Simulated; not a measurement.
# Au2Ce2Cs2Se6, PBE: a self-consistent calculation at fixed positions

Program: an electronic-structure code (development build), plane waves with its own PAW datasets. The cell is a known structure type with other elements put in, then strained and with its atoms displaced. It was generated, and needn't be a real material.

## Input

Lengths are in Å, energies in eV and positions fractional. Keys for the starting density, mixing and convergence are left out.

```yaml
crystal:
  lattice:
    - [4.445345, -0.078363, 0.066239]
    - [2.363967, -7.544636, 0.097051]
    - [-0.171458, 0.091779, -11.338156]
  atoms:
    - { symbol: Au, position: [0.466926, 0.105715, 0.72491] }
    - { symbol: Au, position: [0.603833, 0.954562, 0.239127] }
    - { symbol: Ce, position: [0.976625, 0.008719, 0.012121] }
    - { symbol: Ce, position: [0.056552, 0.010362, 0.50449] }
    - { symbol: Cs, position: [0.737535, 0.485854, 0.72522] }
    - { symbol: Cs, position: [0.115591, 0.507823, 0.269926] }
    - { symbol: Se, position: [0.417856, 0.224082, 0.972909] }
    - { symbol: Se, position: [0.609524, 0.735184, 0.451387] }
    - { symbol: Se, position: [0.597788, 0.704305, 0.054115] }
    - { symbol: Se, position: [0.34065, 0.30497, 0.546659] }
    - { symbol: Se, position: [0.030767, 0.893833, 0.758678] }
    - { symbol: Se, position: [0.919811, 0.13436, 0.261974] }
kpoints:
  mp_grid: { grid: [4, 3, 2], shift: [0.5, 0.5, 0.5] }
magnetization:
  spin_polarized: false
scf:
  occupations: { method: fermi_dirac }
  lower_state_search: "off"
hamiltonian:
  pseudopotentials: { kind: paw }
  xc: pbe
basis:
  ecutwfc: 420
```

## Result

- Free energy: -83618.3218 eV per cell, -6968.1935 eV per atom (its zero depends on the PAW datasets)
- Energy extrapolated to zero smearing: -83618.2362 eV per cell
- Valence electrons: 176
- k-points at the start of the run: 12
- Spin: not polarised

Electrons near each atom are the smooth valence density's integral over a sphere (radii in Å: Au 1.40, Ce 1.40, Cs 1.40, Se 1.40). The spheres may overlap, only waves up to 11 Å⁻¹ are summed, and the values aren't ionic charges.

| Atom | Electrons |
|---|---|
| Au 1 | 17.80 |
| Au 2 | 17.86 |
| Ce 3 | 9.31 |
| Ce 4 | 9.22 |
| Cs 5 | 6.72 |
| Cs 6 | 6.72 |
| Se 7 | 15.07 |
| Se 8 | 14.98 |
| Se 9 | 14.86 |
| Se 10 | 15.02 |
| Se 11 | 14.99 |
| Se 12 | 15.23 |

Long-wave Fourier components of the smooth valence density, as its integral over the cell times exp(-iG·r), in electrons:

| h k l | d, Å | Re | Im |
|---|---|---|---|
| 0 0 1 | 11.333 | -3.98 | -3.47 |
| 0 1 0 | 7.501 | 49.1 | -8.75 |
| 0 1 -1 | 6.301 | -6.28 | 2.58 |
| 0 1 1 | 6.210 | 16.7 | 0.87 |
| 0 0 2 | 5.667 | -6.72 | -9.81 |
| 0 1 -2 | 4.556 | -21.4 | 3.20 |
| 0 1 2 | 4.487 | -29.7 | 4.04 |
| 1 1 0 | 4.301 | -20.2 | 7.04 |
| 1 0 0 | 4.218 | -24.2 | 8.28 |
| 1 1 -1 | 4.066 | 19.2 | -1.12 |
| 1 0 -1 | 3.984 | -25.1 | 9.41 |
| 1 1 1 | 3.978 | -10.8 | 6.15 |
| 1 0 1 | 3.923 | 18.0 | 4.03 |
| 0 0 3 | 3.778 | 9.59 | -4.49 |

This state isn't known to be the ground state.
